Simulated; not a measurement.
# In2Ru2Sc4S4Cr2Zn2, PBE: a self-consistent calculation at fixed positions

Program: an electronic-structure code (development build), plane waves with its own PAW datasets. The cell is a stack of two films. It was generated, and needn't be a real material.

## Input

Lengths are in Å, energies in eV and positions fractional. Keys for the starting density, mixing and convergence are left out.

```yaml
crystal:
  lattice:
    - [3.312291, -0.025945, 0.028267]
    - [-0.057805, 7.398154, 0.097501]
    - [0.102063, 0.160115, 11.933394]
  atoms:
    - { symbol: In, position: [0.592224, 0.993539, 0.192764] }
    - { symbol: In, position: [0.538605, 0.99715, 0.460294] }
    - { symbol: Ru, position: [0.576754, 0.488834, 0.196866] }
    - { symbol: Ru, position: [0.567001, 0.494505, 0.454512] }
    - { symbol: Sc, position: [0.055632, 0.710112, 0.063739] }
    - { symbol: Sc, position: [0.091658, 0.714731, 0.33103] }
    - { symbol: Sc, position: [0.069919, 0.281895, 0.06514] }
    - { symbol: Sc, position: [0.09645, 0.275386, 0.333411] }
    - { symbol: S, position: [0.648154, 0.920661, 0.641866] }
    - { symbol: S, position: [0.127779, 0.117807, 0.861117] }
    - { symbol: S, position: [0.632114, 0.318736, 0.682949] }
    - { symbol: S, position: [0.120195, 0.505416, 0.902112] }
    - { symbol: Cr, position: [0.111303, 0.122336, 0.666455] }
    - { symbol: Cr, position: [0.631893, 0.314204, 0.874091] }
    - { symbol: Zn, position: [0.139066, 0.620397, 0.663018] }
    - { symbol: Zn, position: [0.624048, 0.813929, 0.87958] }
kpoints:
  mp_grid: { grid: [5, 3, 2], shift: [0.5, 0.0, 0.0] }
magnetization:
  spin_polarized: false
scf:
  occupations: { method: fermi_dirac }
  lower_state_search: "off"
hamiltonian:
  pseudopotentials: { kind: paw }
  xc: pbe
basis:
  ecutwfc: 420
```

## Result

- Free energy: -48500.4601 eV per cell, -3031.2788 eV per atom (its zero depends on the PAW datasets)
- Energy extrapolated to zero smearing: -48500.2228 eV per cell
- Valence electrons: 178
- k-points at the start of the run: 16
- Spin: not polarised

Electrons near each atom are the smooth valence density's integral over a sphere (radii in Å: In 1.40, Ru 1.40, Sc 1.40, S 1.32, Cr 1.40, Zn 1.40). The spheres may overlap, only waves up to 11 Å⁻¹ are summed, and the values aren't ionic charges.

| Atom | Electrons |
|---|---|
| In 1 | 11.56 |
| In 2 | 11.70 |
| Ru 3 | 15.11 |
| Ru 4 | 14.93 |
| Sc 5 | 9.66 |
| Sc 6 | 9.64 |
| Sc 7 | 9.73 |
| Sc 8 | 9.67 |
| S 9 | 5.66 |
| S 10 | 5.63 |
| S 11 | 5.61 |
| S 12 | 5.67 |
| Cr 13 | 14.05 |
| Cr 14 | 14.27 |
| Zn 15 | 10.92 |
| Zn 16 | 11.04 |

Long-wave Fourier components of the smooth valence density, as its integral over the cell times exp(-iG·r), in electrons:

| h k l | d, Å | Re | Im |
|---|---|---|---|
| 0 0 1 | 11.929 | -0.94 | -3.69 |
| 0 1 0 | 7.396 | -12.6 | -9.72 |
| 0 1 1 | 6.362 | 2.11 | 9.02 |
| 0 1 -1 | 6.211 | -11.0 | -12.6 |
| 0 0 2 | 5.964 | -8.66 | 3.27 |
| 0 1 2 | 4.705 | -0.24 | -1.27 |
| 0 1 -2 | 4.583 | -4.75 | 9.66 |
| 0 0 3 | 3.976 | -2.69 | 2.98 |
| 0 2 0 | 3.698 | 3.89 | -1.75 |
| 0 2 1 | 3.559 | -18.5 | 0.28 |
| 0 1 3 | 3.542 | -1.03 | 4.41 |
| 0 2 -1 | 3.506 | -31.4 | 28.5 |
| 0 1 -3 | 3.464 | 1.46 | -1.43 |
| 1 0 0 | 3.312 | -9.11 | 3.62 |

This state isn't known to be the ground state.
